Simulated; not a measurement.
# CrSb, PBE: a self-consistent calculation at fixed positions

Program: an electronic-structure code (development build), plane waves with its own PAW datasets. The cell is a known structure type with other elements put in, then strained and with its atoms displaced. It was generated, and needn't be a real material.

## Input

Lengths are in Å, energies in eV and positions fractional. Keys for the starting density, mixing and convergence are left out.

```yaml
crystal:
  lattice:
    - [-0.043419, 2.988806, 3.025997]
    - [2.816945, 0.049497, 2.933081]
    - [2.913494, 2.99244, -0.047052]
  atoms:
    - { symbol: Cr, position: [0.000884, 0.977586, 0.939866] }
    - { symbol: Sb, position: [0.269111, 0.304216, 0.204855] }
kpoints:
  mp_grid: { grid: [5, 5, 5], shift: [0.0, 0.0, 0.5] }
magnetization:
  spin_polarized: false
scf:
  occupations: { method: fermi_dirac }
  lower_state_search: "off"
hamiltonian:
  pseudopotentials: { kind: paw }
  xc: pbe
basis:
  ecutwfc: 420
```

## Result

- Free energy: -9859.2763 eV per cell, -4929.6381 eV per atom (its zero depends on the PAW datasets)
- Energy extrapolated to zero smearing: -9859.1807 eV per cell
- Valence electrons: 29
- k-points at the start of the run: 63
- Spin: not polarised

Electrons near each atom are the smooth valence density's integral over a sphere (radii in Å: Cr 1.40, Sb 1.40). The spheres may overlap, only waves up to 11 Å⁻¹ are summed, and the values aren't ionic charges.

| Atom | Electrons |
|---|---|
| Cr 1 | 13.42 |
| Sb 2 | 13.42 |

Long-wave Fourier components of the smooth valence density, as the integral over the cell of the density times exp(-iG·r), in electrons:

| h k l | d, Å | Re | Im |
|---|---|---|---|
| 0 0 1 | 3.465 | 12.2 | -5.77 |
| 1 0 0 | 3.457 | 8.99 | -9.88 |
| 1 1 1 | 3.390 | 10.5 | 14.6 |
| 0 1 0 | 3.315 | 6.60 | -7.58 |
| 1 1 0 | 3.000 | 1.32 | 5.26 |
| 1 0 1 | 2.965 | -0.01 | 1.92 |
| 0 1 1 | 2.884 | -0.66 | 5.05 |
| 1 0 -1 | 2.131 | 12.4 | -5.13 |
| 2 1 1 | 2.126 | 12.3 | 1.62 |
| 0 1 -1 | 2.092 | 11.7 | -5.19 |
| 1 1 2 | 2.087 | 10.6 | 6.13 |
| 1 -1 0 | 2.048 | 12.5 | 0.33 |
| 1 2 1 | 2.031 | 10.6 | 1.17 |
| 2 1 0 | 1.830 | 8.86 | 5.12 |

This state isn't known to be the ground state. Spin polarisation was switched off, and a magnetic state may lie much lower.
